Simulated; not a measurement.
# C2SBH4F3, r2SCAN0: a self-consistent calculation at fixed positions

Program: an electronic-structure code (development build), plane waves with its own PAW datasets. The system is an isolated atom, molecule or cluster in a periodic box.

## Input

Lengths are in Å, energies in eV and positions fractional. Keys for the starting density, mixing and convergence are left out.

```yaml
crystal:
  lattice:
    - [14.588524, 0.0, 0.0]
    - [0.0, 13.452686, 0.0]
    - [0.0, 0.0, 13.091248]
  atoms:
    - { symbol: C, position: [0.403068027, 0.482133615, 0.508272879] }
    - { symbol: S, position: [0.482549078, 0.522765452, 0.609676522] }
    - { symbol: C, position: [0.584439995, 0.569974587, 0.546314247] }
    - { symbol: B, position: [0.614702809, 0.472608133, 0.48275749] }
    - { symbol: H, position: [0.425634618, 0.538493068, 0.447583512] }
    - { symbol: F, position: [0.434434859, 0.39854688, 0.470877374] }
    - { symbol: H, position: [0.350263076, 0.487127216, 0.520296295] }
    - { symbol: H, position: [0.568968547, 0.62016349, 0.484182912] }
    - { symbol: F, position: [0.641594094, 0.597388394, 0.596570515] }
    - { symbol: F, position: [0.649736924, 0.37983651, 0.530292686] }
    - { symbol: H, position: [0.62120106, 0.473542888, 0.390323478] }
kpoints:
  mp_grid: { grid: [1, 1, 1], shift: [0, 0, 0] }
magnetization:
  spin_polarized: false
scf:
  occupations: { method: fermi_dirac }
hamiltonian:
  pseudopotentials: { kind: paw }
  xc: r2scan0
basis:
  ecutwfc: 500
```

## Result

- Free energy: -4050.1202 eV per cell, -368.1927 eV per atom (its zero depends on the PAW datasets)
- Valence electrons: 42
- k-points at the start of the run: 1
- Spin: not polarised

Electrons near each atom are the smooth valence density's integral over a sphere (radii in Å: C 1.06, S 1.32, B 1.15, H 0.66, F 0.96). The spheres may overlap, only waves up to 11 Å⁻¹ are summed, and the values aren't ionic charges.

| Atom | Electrons |
|---|---|
| C 1 | 5.25 |
| S 2 | 5.70 |
| C 3 | 6.09 |
| B 4 | 3.49 |
| H 5 | 0.83 |
| F 6 | 6.95 |
| H 7 | 1.37 |
| H 8 | 0.92 |
| F 9 | 7.22 |
| F 10 | 6.76 |
| H 11 | 0.79 |

Long-wave Fourier components of the smooth valence density, as its integral over the cell times exp(-iG·r), in electrons:

| h k l | d, Å | Re | Im |
|---|---|---|---|
| 1 0 0 | 14.588 | -32.3 | 9.17 |
| 0 1 0 | 13.453 | -35.6 | -2.88 |
| 0 0 1 | 13.091 | -37.6 | 7.85 |
| 1 1 0 | 9.890 | 26.1 | -4.72 |
| 1 -1 0 | 9.890 | 29.2 | -8.80 |
| 1 0 1 | 9.743 | 24.8 | -13.7 |
| 1 0 -1 | 9.743 | 32.9 | -2.11 |
| 0 1 1 | 9.382 | 28.7 | -3.06 |
| 0 1 -1 | 9.382 | 34.8 | 10.3 |
| 1 1 1 | 7.891 | -18.2 | 7.32 |
| 1 1 -1 | 7.891 | -29.0 | -0.94 |
| 1 -1 1 | 7.891 | -25.0 | 14.4 |
| 1 -1 -1 | 7.891 | -26.3 | 2.28 |
| 2 0 0 | 7.294 | 10.5 | -9.21 |

This state isn't known to be the ground state.
